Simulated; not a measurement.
# Rb4Mn2Na2O8, a composed functional: a self-consistent calculation at fixed positions

Program: an electronic-structure code (development build), plane waves with its own PAW datasets. The cell matches entry 2206577 of the Crystallography Open Database, at 1.029 times its volume per atom.

## Input

Lengths are in Å, energies in eV and positions fractional. Keys for the starting density, mixing and convergence are left out.

```yaml
crystal:
  lattice:
    - [5.964211, 0.0, 0.0]
    - [0.0, 6.03922, 0.0]
    - [-0.310911, 0.0, 8.020186]
  atoms:
    - { symbol: Rb, position: [0.29985, 0.25, 0.50484] }
    - { symbol: Rb, position: [0.70015, 0.75, 0.49516] }
    - { symbol: Rb, position: [0.85438, 0.25, 0.82005] }
    - { symbol: Rb, position: [0.14562, 0.75, 0.17995] }
    - { symbol: Mn, position: [0.78706, 0.25, 0.25549] }
    - { symbol: Mn, position: [0.21294, 0.75, 0.74451] }
    - { symbol: Na, position: [0.3668, 0.25, 0.0259] }
    - { symbol: Na, position: [0.6332, 0.75, 0.9741] }
    - { symbol: O, position: [0.7983, 0.25, 0.4681] }
    - { symbol: O, position: [0.2017, 0.75, 0.5319] }
    - { symbol: O, position: [0.0524, 0.25, 0.1793] }
    - { symbol: O, position: [0.9476, 0.75, 0.8207] }
    - { symbol: O, position: [0.6402, 0.0223, 0.1813] }
    - { symbol: O, position: [0.3598, 0.5223, 0.8187] }
    - { symbol: O, position: [0.3598, 0.9777, 0.8187] }
    - { symbol: O, position: [0.6402, 0.4777, 0.1813] }
kpoints:
  mp_grid: { grid: [3, 3, 3], shift: [0.5, 0.0, 0.5] }
magnetization:
  spin_polarized: false
scf:
  occupations: { method: fermi_dirac, width: 0.141 }
  lower_state_search: "off"
hamiltonian:
  pseudopotentials: { kind: paw }
  xc:
    exchange: { pbe: { weight: 1.0, kappa: 1.141, mu: 0.2139 } }
    correlation: pbe
basis:
  ecutwfc: 420
```

## Result

- Free energy: -28396.2896 eV per cell, -1774.7681 eV per atom (its zero depends on the PAW datasets)
- Energy extrapolated to zero smearing: -28395.9133 eV per cell
- Valence electrons: 132
- k-points at the start of the run: 10
- Spin: not polarised

Electrons near each atom are the smooth valence density's integral over a sphere (radii in Å: Rb 1.40, Mn 1.40, Na 1.40, O 0.95). The spheres may overlap, only waves up to 11 Å⁻¹ are summed, and the values aren't ionic charges.

| Atom | Electrons |
|---|---|
| Rb 1 | 7.48 |
| Rb 2 | 7.48 |
| Rb 3 | 7.47 |
| Rb 4 | 7.47 |
| Mn 5 | 16.98 |
| Mn 6 | 16.98 |
| Na 7 | 8.42 |
| Na 8 | 8.42 |
| O 9 | 5.65 |
| O 10 | 5.65 |
| O 11 | 5.66 |
| O 12 | 5.66 |
| O 13 | 5.65 |
| O 14 | 5.65 |
| O 15 | 5.65 |
| O 16 | 5.65 |

Long-wave Fourier components of the smooth valence density, as its integral over the cell times exp(-iG·r), in electrons:

| h k l | d, Å | Re | Im |
|---|---|---|---|
| 0 0 1 | 8.020 | 10.0 | 0.00 |
| 1 0 0 | 5.960 | -0.76 | 0.00 |
| 1 0 -1 | 4.875 | -36.0 | 0.00 |
| 0 1 1 | 4.824 | -30.7 | 0.00 |
| 0 1 -1 | 4.824 | 30.7 | 0.00 |
| 1 0 1 | 4.697 | 20.2 | 0.00 |
| 1 1 0 | 4.242 | 19.3 | 0.00 |
| 1 -1 0 | 4.242 | -19.3 | 0.00 |
| 0 0 2 | 4.010 | -15.9 | 0.00 |
| 1 1 -1 | 3.793 | -2.01 | 0.00 |
| 1 -1 -1 | 3.793 | 2.01 | 0.00 |
| 1 1 1 | 3.708 | -13.4 | 0.00 |
| 1 -1 1 | 3.708 | 13.4 | 0.00 |
| 1 0 -2 | 3.388 | -9.77 | 0.00 |

This state isn't known to be the ground state.
